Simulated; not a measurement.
# CoS4SnCu2, PBE with spin-orbit coupling: a self-consistent calculation at fixed positions

Program: an electronic-structure code (development build), plane waves with its own PAW datasets. The cell is a known structure type with other elements put in, then strained and with its atoms displaced. It was generated, and needn't be a real material.

## Input

Lengths are in Å, energies in eV and positions fractional. Keys for the starting density, mixing and convergence are left out.

```yaml
crystal:
  lattice:
    - [0.000484, 5.567541, 0.001501]
    - [5.565542, 0.000484, 0.000456]
    - [2.782558, 2.782514, -5.556098]
  atoms:
    - { symbol: Co, position: [0.014528, 0.92724, 0.023309], spin: 3, spin_axis: [0.40869, 0.40868, -0.81606] }
    - { symbol: S, position: [0.423483, 0.368566, 0.744804] }
    - { symbol: S, position: [0.639372, 0.119395, 0.23136] }
    - { symbol: S, position: [0.906297, 0.967287, 0.677061] }
    - { symbol: S, position: [0.120803, 0.628221, 0.271255] }
    - { symbol: Sn, position: [0.533791, 0.52396, 0.974501] }
    - { symbol: Cu, position: [0.735729, 0.235144, 0.501573], spin: 1, spin_axis: [0.40869, 0.40868, -0.81606] }
    - { symbol: Cu, position: [0.266568, 0.805553, 0.498498], spin: 1, spin_axis: [0.40869, 0.40868, -0.81606] }
kpoints:
  mp_grid: { grid: [4, 4, 3], shift: [0.5, 0.5, 0.0] }
magnetization:
  noncollinear: true
  spin_orbit: true
scf:
  occupations: { method: fermi_dirac, width: 0.0842 }
hamiltonian:
  pseudopotentials: { kind: paw_fr }
  xc: pbe
basis:
  ecutwfc: 420
```

## Result

- Free energy: -28012.8210 eV per cell, -3501.6026 eV per atom (its zero depends on the PAW datasets)
- Energy extrapolated to zero smearing: -28012.7860 eV per cell
- Valence electrons: 93
- k-points at the start of the run: 48
- Spin: spinor wavefunctions
- Total spin moment of the cell: about (-0.7, 1.8, -2.1) μB

Electrons near each atom are the smooth valence density's integral over a sphere (radii in Å: Co 1.39, S 1.32, Sn 1.40, Cu 1.40). The spheres may overlap, only waves up to 11 Å⁻¹ are summed, and the values aren't ionic charges. The spin moments are the program's own, under a smooth weight round each atom that overlaps its neighbours', so an atom can show some of a neighbour's spin and they needn't add up to the total.

| Atom | Electrons | Spin moment (x, y, z), μB |
|---|---|---|
| Co 1 | 16.26 | -0.51, 1.31, -1.52 |
| S 2 | 5.38 | -0.02, 0.04, -0.05 |
| S 3 | 5.39 | -0.02, 0.04, -0.05 |
| S 4 | 5.54 | -0.01, 0.04, -0.05 |
| S 5 | 5.39 | -0.03, 0.08, -0.10 |
| Sn 6 | 12.26 | 0.00, 0.01, -0.01 |
| Cu 7 | 18.91 | -0.02, 0.06, -0.06 |
| Cu 8 | 18.48 | -0.02, 0.05, -0.06 |

Long-wave Fourier components of the smooth valence density, as its integral over the cell times exp(-iG·r), in electrons:

| h k l | d, Å | Re | Im |
|---|---|---|---|
| 0 0 1 | 5.557 | -10.6 | -0.81 |
| 1 0 0 | 4.979 | 0.95 | 1.74 |
| 1 0 1 | 4.977 | 4.40 | -4.21 |
| 0 1 0 | 4.977 | 11.5 | 5.08 |
| 0 1 1 | 4.976 | -2.25 | 4.94 |
| 1 1 1 | 3.937 | -6.94 | 6.99 |
| 1 -1 0 | 3.936 | -10.4 | -11.3 |
| 1 1 0 | 3.213 | 51.2 | 8.53 |
| 1 -1 -1 | 3.212 | 48.2 | -14.7 |
| 1 1 2 | 3.212 | 49.3 | -14.8 |
| 1 -1 1 | 3.211 | 46.8 | 6.72 |
| 1 0 -1 | 3.085 | 6.64 | 4.18 |
| 0 1 -1 | 3.084 | -6.40 | 9.50 |
| 0 1 2 | 3.084 | 9.75 | -1.45 |

This state isn't known to be the ground state.
